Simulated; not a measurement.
# V2Cu4Se8K2, PBE: a self-consistent calculation at fixed positions

Program: an electronic-structure code (development build), plane waves with its own PAW datasets. The cell is a slab in vacuum. It was generated, and needn't be a real material.

## Input

Lengths are in Å, energies in eV and positions fractional. Keys for the starting density, mixing and convergence are left out.

```yaml
crystal:
  lattice:
    - [9.877991, 0.0, 0.0]
    - [1.665788, -5.450729, 0.0]
    - [0.0, 0.0, 22.89735728]
  atoms:
    - { symbol: V, position: [0.779316, 0.859801, 0.373111] }
    - { symbol: V, position: [0.219643, 0.647522, 0.54084724] }
    - { symbol: Cu, position: [0.783115, 0.354376, 0.37485114] }
    - { symbol: Cu, position: [0.218811, 0.146581, 0.54095014] }
    - { symbol: Cu, position: [0.999983, 0.735637, 0.62731751] }
    - { symbol: Cu, position: [0.997023, 0.73835, 0.45594663] }
    - { symbol: Se, position: [0.994913, 0.0036, 0.37289828] }
    - { symbol: Se, position: [0.004815, 0.996102, 0.54103846] }
    - { symbol: Se, position: [0.77345, 0.637084, 0.62579393] }
    - { symbol: Se, position: [0.217601, 0.401934, 0.62877812] }
    - { symbol: Se, position: [0.770736, 0.621875, 0.4578442] }
    - { symbol: Se, position: [0.225507, 0.402359, 0.45571011] }
    - { symbol: Se, position: [0.579078, 0.200098, 0.37122188] }
    - { symbol: Se, position: [0.419285, 0.767468, 0.54340677] }
    - { symbol: K, position: [0.366021, 0.806686, 0.3730296] }
    - { symbol: K, position: [0.632949, 0.179397, 0.54110911] }
kpoints:
  mp_grid: { grid: [2, 4, 1], shift: [0.5, 0.0, 0.0] }
magnetization:
  spin_polarized: false
scf:
  occupations: { method: fermi_dirac, width: 0.0213 }
  lower_state_search: "off"
hamiltonian:
  pseudopotentials: { kind: paw }
  xc: pbe
efield:
  axis: 3
  dipole_correction: true
basis:
  ecutwfc: 420
```

## Result

- Free energy: -79159.4499 eV per cell, -4947.4656 eV per atom (its zero depends on the PAW datasets)
- Energy extrapolated to zero smearing: -79159.4242 eV per cell
- Valence electrons: 248
- k-points at the start of the run: 4
- Spin: not polarised

Electrons near each atom are the smooth valence density's integral over a sphere (radii in Å: V 1.40, Cu 1.40, Se 1.40, K 1.40). The spheres may overlap, only waves up to 11 Å⁻¹ are summed, and the values aren't ionic charges.

| Atom | Electrons |
|---|---|
| V 1 | 12.06 |
| V 2 | 12.31 |
| Cu 3 | 18.47 |
| Cu 4 | 18.53 |
| Cu 5 | 18.33 |
| Cu 6 | 18.54 |
| Se 7 | 15.01 |
| Se 8 | 15.04 |
| Se 9 | 14.74 |
| Se 10 | 14.96 |
| Se 11 | 15.01 |
| Se 12 | 15.06 |
| Se 13 | 15.04 |
| Se 14 | 15.05 |
| K 15 | 7.78 |
| K 16 | 7.80 |

Long-wave Fourier components of the smooth valence density, as its integral over the cell times exp(-iG·r), in electrons:

| h k l | d, Å | Re | Im |
|---|---|---|---|
| 0 0 1 | 22.897 | -205 | -10.4 |
| 0 0 2 | 11.449 | 100 | 11.6 |
| 1 0 0 | 9.447 | 51.2 | 0.55 |
| 1 0 1 | 8.733 | -11.7 | 17.2 |
| 1 0 -1 | 8.733 | -72.9 | -1.72 |
| 0 0 3 | 7.633 | 4.17 | -1.21 |
| 1 0 2 | 7.286 | -25.3 | -36.4 |
| 1 0 -2 | 7.286 | 66.8 | -16.8 |
| 1 0 3 | 5.937 | 42.5 | 40.9 |
| 1 0 -3 | 5.937 | -39.8 | 43.8 |
| 0 0 4 | 5.724 | -56.6 | -15.1 |
| 1 1 0 | 5.463 | -3.83 | 29.6 |
| 0 1 0 | 5.451 | -5.34 | 29.3 |
| 1 1 1 | 5.314 | 0.44 | -45.5 |

This state isn't known to be the ground state.
